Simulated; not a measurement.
# Os2O6Ba2, PBE +U: a self-consistent calculation at fixed positions

Program: an electronic-structure code (development build), plane waves with its own PAW datasets. The cell is a known structure type with other elements put in, at an estimated volume. It was generated, and needn't be a real material.

## Input

Lengths are in Å, energies in eV and positions fractional. Keys for the starting density, mixing and convergence are left out.

```yaml
crystal:
  lattice:
    - [4.02954673, 0.0, 0.0]
    - [0.0, 4.02954673, 0.0]
    - [0.0, 0.0, 8.05909345]
  atoms:
    - { symbol: Os, position: [0.0, 0.0, 0.0], spin: 4.0 }
    - { symbol: Os, position: [0.0, 0.0, 0.5], spin: 4.0 }
    - { symbol: O, position: [0.5, 0.0, 0.0] }
    - { symbol: O, position: [0.5, 0.0, 0.5] }
    - { symbol: O, position: [0.0, 0.5, 0.0] }
    - { symbol: O, position: [0.0, 0.5, 0.5] }
    - { symbol: O, position: [0.0, 0.0, 0.25] }
    - { symbol: O, position: [0.0, 0.0, 0.75] }
    - { symbol: Ba, position: [0.5, 0.5, 0.25] }
    - { symbol: Ba, position: [0.5, 0.5, 0.75] }
kpoints:
  mp_grid: { grid: [5, 5, 3], shift: [0.5, 0.5, 0.5] }
magnetization:
  spin_polarized: true
scf:
  occupations: { method: gaussian, width: 0.0126 }
hamiltonian:
  pseudopotentials: { kind: paw }
  xc: pbe
  hubbard:
    projectors: all-electron-ortho-atomic
    sites: [{ species: Os, l: d, u_eff: 3.37 }]
basis:
  ecutwfc: 420
```

## Result

- Free energy: -38068.5901 eV per cell, -3806.8590 eV per atom (its zero depends on the PAW datasets)
- Energy extrapolated to zero smearing: -38068.5900 eV per cell
- Valence electrons: 88
- k-points at the start of the run: 38 (the crystal's symmetry wasn't imposed)
- Spin: collinear
- Total spin moment of the cell: about 3.9 μB

Electrons near each atom are the smooth valence density's integral over a sphere (radii in Å: Os 1.40, O 0.95, Ba 1.40). The spheres may overlap, only waves up to 11 Å⁻¹ are summed, and the values aren't ionic charges. The spin moments are the program's own, from other spheres that don't overlap.

| Atom | Electrons | Spin moment, μB |
|---|---|---|
| Os 1 | 15.24 | 0.91 |
| Os 2 | 15.24 | 0.91 |
| O 3 | 5.74 | 0.18 |
| O 4 | 5.74 | 0.19 |
| O 5 | 5.74 | 0.19 |
| O 6 | 5.74 | 0.18 |
| O 7 | 5.73 | 0.19 |
| O 8 | 5.73 | 0.19 |
| Ba 9 | 7.44 | 0.01 |
| Ba 10 | 7.44 | 0.01 |

Long-wave Fourier components of the smooth valence density, as its integral over the cell times exp(-iG·r), in electrons:

| h k l | d, Å | Re | Im |
|---|---|---|---|
| 0 1 0 | 4.029 | 22.2 | 0.00 |
| 1 0 0 | 4.029 | 22.2 | 0.00 |
| 0 0 2 | 4.029 | 22.2 | 0.00 |
| 1 1 0 | 2.849 | 14.5 | 0.00 |
| 1 -1 0 | 2.849 | 14.5 | 0.00 |
| 0 1 2 | 2.849 | 14.4 | 0.00 |
| 0 1 -2 | 2.849 | 14.4 | 0.00 |
| 1 0 2 | 2.849 | 14.4 | 0.00 |
| 1 0 -2 | 2.849 | 14.4 | 0.00 |
| 1 1 2 | 2.326 | -12.2 | 0.00 |
| 1 1 -2 | 2.326 | -12.2 | 0.00 |
| 1 -1 2 | 2.326 | -12.2 | 0.00 |
| 1 -1 -2 | 2.326 | -12.2 | 0.00 |
| 0 2 0 | 2.015 | 30.5 | 0.00 |

This state isn't known to be the ground state.
